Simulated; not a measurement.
# W2P8, PBE with spin-orbit coupling: a self-consistent calculation at fixed positions

Program: an electronic-structure code (development build), plane waves with its own PAW datasets. The cell is a known structure type with other elements put in, then strained and with its atoms displaced. It was generated, and needn't be a real material.

## Input

Lengths are in Å, energies in eV and positions fractional. Keys for the starting density, mixing and convergence are left out.

```yaml
crystal:
  lattice:
    - [5.425436, 0.026327, -0.034251]
    - [2.68512, -5.561601, -0.002301]
    - [2.130046, 0.024662, -5.460003]
  atoms:
    - { symbol: W, position: [0.045258, 0.873119, 0.750304] }
    - { symbol: W, position: [0.967492, 0.12256, 0.244413] }
    - { symbol: P, position: [0.340885, 0.825612, 0.34891] }
    - { symbol: P, position: [0.82025, 0.800983, 0.142848] }
    - { symbol: P, position: [0.59569, 0.184454, 0.710373] }
    - { symbol: P, position: [0.167136, 0.185325, 0.810503] }
    - { symbol: P, position: [0.493121, 0.572123, 0.8007] }
    - { symbol: P, position: [0.939797, 0.556769, 0.693886] }
    - { symbol: P, position: [0.497424, 0.427293, 0.17625] }
    - { symbol: P, position: [0.075154, 0.438705, 0.27109] }
kpoints:
  mp_grid: { grid: [4, 3, 4], shift: [0.0, 0.5, 0.0] }
magnetization:
  noncollinear: true
  spin_orbit: true
scf:
  occupations: { method: fermi_dirac }
hamiltonian:
  pseudopotentials: { kind: paw_fr }
  xc: pbe
basis:
  ecutwfc: 420
```

## Result

- Free energy: -26864.9317 eV per cell, -2686.4932 eV per atom (its zero depends on the PAW datasets)
- Energy extrapolated to zero smearing: -26864.8958 eV per cell
- Valence electrons: 68
- k-points at the start of the run: 26
- Spin: spinor wavefunctions, with every site's spin moment under 0.01 μB

Electrons near each atom are the smooth valence density's integral over a sphere (radii in Å: W 1.40, P 1.39). The spheres may overlap, only waves up to 11 Å⁻¹ are summed, and the values aren't ionic charges.

| Atom | Electrons |
|---|---|
| W 1 | 13.05 |
| W 2 | 12.71 |
| P 3 | 4.99 |
| P 4 | 4.92 |
| P 5 | 4.80 |
| P 6 | 5.06 |
| P 7 | 4.89 |
| P 8 | 4.92 |
| P 9 | 4.86 |
| P 10 | 5.06 |

Long-wave Fourier components of the smooth valence density, as its integral over the cell times exp(-iG·r), in electrons:

| h k l | d, Å | Re | Im |
|---|---|---|---|
| 0 1 0 | 5.574 | 8.62 | 0.14 |
| 0 0 1 | 5.446 | 2.03 | 1.03 |
| 1 0 0 | 4.606 | 18.4 | -2.10 |
| 1 1 0 | 4.582 | 15.3 | -0.07 |
| 1 0 1 | 4.312 | 3.03 | 0.52 |
| 1 1 1 | 4.279 | -8.06 | 1.25 |
| 0 1 -1 | 3.906 | 8.31 | -0.85 |
| 0 1 1 | 3.885 | -9.15 | -0.50 |
| 1 0 -1 | 3.044 | -2.82 | 1.58 |
| 1 1 -1 | 3.042 | 7.31 | 0.61 |
| 1 -1 0 | 3.002 | 8.40 | -1.04 |
| 1 2 0 | 2.981 | 4.63 | -0.07 |
| 1 -1 1 | 2.920 | 18.5 | -0.03 |
| 1 2 1 | 2.889 | -20.3 | -0.90 |

This state isn't known to be the ground state.
